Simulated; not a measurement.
# LiC2H6, PBE: a self-consistent calculation at fixed positions

Program: an electronic-structure code (development build), plane waves with its own PAW datasets. The system is an isolated atom, molecule or cluster in a periodic box.

## Input

Lengths are in Å, energies in eV and positions fractional. Keys for the starting density, mixing and convergence are left out.

```yaml
crystal:
  lattice:
    - [14.71746, 0.0, 0.0]
    - [0.0, 12.559812, 0.0]
    - [0.0, 0.0, 12.715057]
  atoms:
    - { symbol: Li, position: [0.515368862, 0.403725596, 0.494876826] }
    - { symbol: C, position: [0.604383519, 0.517206678, 0.477819579] }
    - { symbol: H, position: [0.569272539, 0.596274404, 0.483590004] }
    - { symbol: H, position: [0.655462454, 0.507619594, 0.527734324] }
    - { symbol: H, position: [0.637271845, 0.518618936, 0.398796303] }
    - { symbol: C, position: [0.39728055, 0.46663709, 0.525096505] }
    - { symbol: H, position: [0.410127867, 0.555418711, 0.526217155] }
    - { symbol: H, position: [0.344537546, 0.444437974, 0.457330005] }
    - { symbol: H, position: [0.374235154, 0.442782088, 0.601203697] }
kpoints:
  mp_grid: { grid: [1, 1, 1], shift: [0.0, 0.0, 0.0] }
magnetization:
  spin_polarized: false
scf:
  occupations: { method: fermi_dirac }
  lower_state_search: "off"
hamiltonian:
  pseudopotentials: { kind: paw }
  xc: pbe
total_charge: -1
basis:
  ecutwfc: 420
```

## Result

- Free energy: -802.3957 eV per cell, -89.1551 eV per atom (its zero depends on the PAW datasets)
- Energy extrapolated to zero smearing: -802.3661 eV per cell
- Valence electrons: 18
- k-points at the start of the run: 1
- Spin: not polarised

Electrons near each atom are the smooth valence density's integral over a sphere (radii in Å: Li 1.40, C 1.06, H 0.66). The spheres may overlap, only waves up to 11 Å⁻¹ are summed, and the values aren't ionic charges.

| Atom | Electrons |
|---|---|
| Li 1 | 3.21 |
| C 2 | 4.42 |
| H 3 | 0.83 |
| H 4 | 1.01 |
| H 5 | 0.85 |
| C 6 | 4.24 |
| H 7 | 0.82 |
| H 8 | 0.76 |
| H 9 | 0.90 |

Long-wave Fourier components of the smooth valence density, as its integral over the cell times exp(-iG·r), in electrons:

| h k l | d, Å | Re | Im |
|---|---|---|---|
| 1 0 0 | 14.717 | -13.8 | 0.22 |
| 0 0 1 | 12.715 | -16.8 | -0.06 |
| 0 1 0 | 12.560 | -16.3 | -1.55 |
| 1 0 1 | 9.622 | 14.4 | -0.21 |
| 1 0 -1 | 9.622 | 11.6 | -0.24 |
| 1 1 0 | 9.554 | 11.1 | 1.13 |
| 1 -1 0 | 9.554 | 13.9 | -1.62 |
| 0 1 1 | 8.935 | 15.6 | 1.51 |
| 0 1 -1 | 8.935 | 15.0 | 1.39 |
| 1 1 1 | 7.638 | -12.1 | -1.08 |
| 1 1 -1 | 7.638 | -8.95 | -1.02 |
| 1 -1 1 | 7.638 | -14.2 | 1.55 |
| 1 -1 -1 | 7.638 | -12.0 | 1.56 |
| 2 0 0 | 7.359 | 4.62 | -0.40 |

This state isn't known to be the ground state.
